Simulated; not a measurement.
# Ag2F8Ni2, PBEsol: a self-consistent calculation at fixed positions

Program: an electronic-structure code (development build), plane waves with its own PAW datasets. The cell is a known structure type with other elements put in, then strained and with its atoms displaced. It was generated, and needn't be a real material.

## Input

Lengths are in Å, energies in eV and positions fractional. Keys for the starting density, mixing and convergence are left out.

```yaml
crystal:
  lattice:
    - [-0.051002, 5.525614, 0.234953]
    - [5.558838, -0.051002, -0.004408]
    - [2.758034, 2.517879, -4.874832]
  atoms:
    - { symbol: Ag, position: [0.250325, 0.251063, 0.499685] }
    - { symbol: Ag, position: [0.760072, 0.74981, 0.501397] }
    - { symbol: F, position: [0.549428, 0.033378, 0.236591] }
    - { symbol: F, position: [0.0515, 0.216867, 0.240849] }
    - { symbol: F, position: [0.206547, 0.709899, 0.247893] }
    - { symbol: F, position: [0.728731, 0.555933, 0.228388] }
    - { symbol: F, position: [0.939781, 0.782757, 0.765312] }
    - { symbol: F, position: [0.455688, 0.948668, 0.772706] }
    - { symbol: F, position: [0.29529, 0.45736, 0.767055] }
    - { symbol: F, position: [0.800329, 0.285728, 0.757078] }
    - { symbol: Ni, position: [0.492704, 0.005523, 0.008246] }
    - { symbol: Ni, position: [0.999268, 0.505619, 0.006522] }
kpoints:
  mp_grid: { grid: [4, 4, 4], shift: [0.5, 0.0, 0.0] }
magnetization:
  spin_polarized: false
scf:
  occupations: { method: fermi_dirac }
  lower_state_search: "off"
hamiltonian:
  pseudopotentials: { kind: paw }
  xc: pbesol
basis:
  ecutwfc: 420
```

## Result

- Free energy: -33050.7817 eV per cell, -2754.2318 eV per atom (its zero depends on the PAW datasets)
- Energy extrapolated to zero smearing: -33050.5730 eV per cell
- Valence electrons: 130
- k-points at the start of the run: 32
- Spin: not polarised

Electrons near each atom are the smooth valence density's integral over a sphere (radii in Å: Ag 1.40, F 0.96, Ni 1.38). The spheres may overlap, only waves up to 11 Å⁻¹ are summed, and the values aren't ionic charges.

| Atom | Electrons |
|---|---|
| Ag 1 | 17.73 |
| Ag 2 | 17.75 |
| F 3 | 6.80 |
| F 4 | 6.71 |
| F 5 | 6.66 |
| F 6 | 6.70 |
| F 7 | 6.71 |
| F 8 | 6.73 |
| F 9 | 6.65 |
| F 10 | 6.64 |
| Ni 11 | 19.46 |
| Ni 12 | 19.07 |

Long-wave Fourier components of the smooth valence density, as its integral over the cell times exp(-iG·r), in electrons:

| h k l | d, Å | Re | Im |
|---|---|---|---|
| 1 0 0 | 5.007 | 1.85 | -0.05 |
| 0 0 1 | 4.976 | 3.85 | -1.35 |
| 0 1 1 | 4.854 | 0.49 | -0.07 |
| 0 1 0 | 4.852 | -0.42 | 1.16 |
| 1 0 1 | 4.653 | -2.34 | -0.86 |
| 1 -1 0 | 3.949 | -12.1 | -1.37 |
| 1 1 1 | 3.877 | -12.8 | 1.56 |
| 1 -1 -1 | 3.192 | -53.4 | -3.06 |
| 1 1 0 | 3.152 | -55.8 | 0.82 |
| 1 -1 1 | 3.004 | -52.9 | 0.85 |
| 1 1 2 | 2.973 | -51.9 | 4.08 |
| 1 0 -1 | 2.957 | -0.69 | 0.40 |
| 0 1 2 | 2.849 | -0.49 | -0.31 |
| 0 1 -1 | 2.848 | -0.17 | 0.65 |

This state isn't known to be the ground state.
